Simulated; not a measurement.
# Cd2Br2Mg2H2, PBEsol: a self-consistent calculation at fixed positions

Program: an electronic-structure code (development build), plane waves with its own PAW datasets. The cell is a known structure type with other elements put in, at an estimated volume. It was generated, and needn't be a real material.

## Input

Lengths are in Å, energies in eV and positions fractional. Keys for the starting density, mixing and convergence are left out.

```yaml
crystal:
  lattice:
    - [1.95634, 3.388477, 0.0]
    - [-1.95634, 3.388477, 0.0]
    - [0.0, 0.0, 10.979023]
  atoms:
    - { symbol: Cd, position: [0.3333, 0.3334, 0.0] }
    - { symbol: Cd, position: [0.6666, 0.6667, 0.5] }
    - { symbol: Br, position: [0.3333, 0.3334, 0.337] }
    - { symbol: Br, position: [0.6666, 0.6667, 0.837] }
    - { symbol: Mg, position: [0.0, 0.0, 0.1] }
    - { symbol: Mg, position: [0.0, 0.0, 0.6] }
    - { symbol: H, position: [0.0, 0.0, 0.0] }
    - { symbol: H, position: [0.0, 0.0, 0.5] }
kpoints:
  mp_grid: { grid: [5, 5, 2], shift: [0.0, 0.0, 0.5] }
magnetization:
  spin_polarized: false
scf:
  occupations: { method: fermi_dirac }
  lower_state_search: "off"
hamiltonian:
  pseudopotentials: { kind: paw }
  xc: pbesol
basis:
  ecutwfc: 420
```

## Result

- Free energy: -25686.6289 eV per cell, -3210.8286 eV per atom (its zero depends on the PAW datasets)
- Energy extrapolated to zero smearing: -25686.6223 eV per cell
- Valence electrons: 76
- k-points at the start of the run: 15
- Spin: not polarised

Electrons near each atom are the smooth valence density's integral over a sphere (radii in Å: Cd 1.40, Br 1.40, Mg 1.40, H 0.66). The spheres may overlap, only waves up to 11 Å⁻¹ are summed, and the values aren't ionic charges.

| Atom | Electrons |
|---|---|
| Cd 1 | 18.92 |
| Cd 2 | 18.92 |
| Br 3 | 6.07 |
| Br 4 | 6.07 |
| Mg 5 | 9.77 |
| Mg 6 | 9.77 |
| H 7 | 0.97 |
| H 8 | 0.97 |

Long-wave Fourier components of the smooth valence density, as its integral over the cell times exp(-iG·r), in electrons:

| h k l | d, Å | Re | Im |
|---|---|---|---|
| 0 0 2 | 5.489 | 37.4 | -6.86 |
| 0 1 0 | 3.389 | -1.52 | 0.01 |
| 1 0 0 | 3.389 | -1.52 | -0.01 |
| 1 1 0 | 3.389 | -1.51 | 0.00 |
| 0 1 1 | 3.238 | -4.97 | -21.5 |
| 0 1 -1 | 3.238 | 4.95 | -21.5 |
| 1 0 1 | 3.238 | -4.95 | -21.5 |
| 1 0 -1 | 3.238 | 4.97 | -21.5 |
| 1 1 1 | 3.238 | 4.96 | 21.5 |
| 1 1 -1 | 3.238 | -4.96 | 21.5 |
| 0 1 2 | 2.883 | -5.82 | -15.3 |
| 0 1 -2 | 2.883 | -5.82 | 15.3 |
| 1 0 2 | 2.883 | -5.82 | -15.3 |
| 1 0 -2 | 2.883 | -5.82 | 15.3 |

This state isn't known to be the ground state.
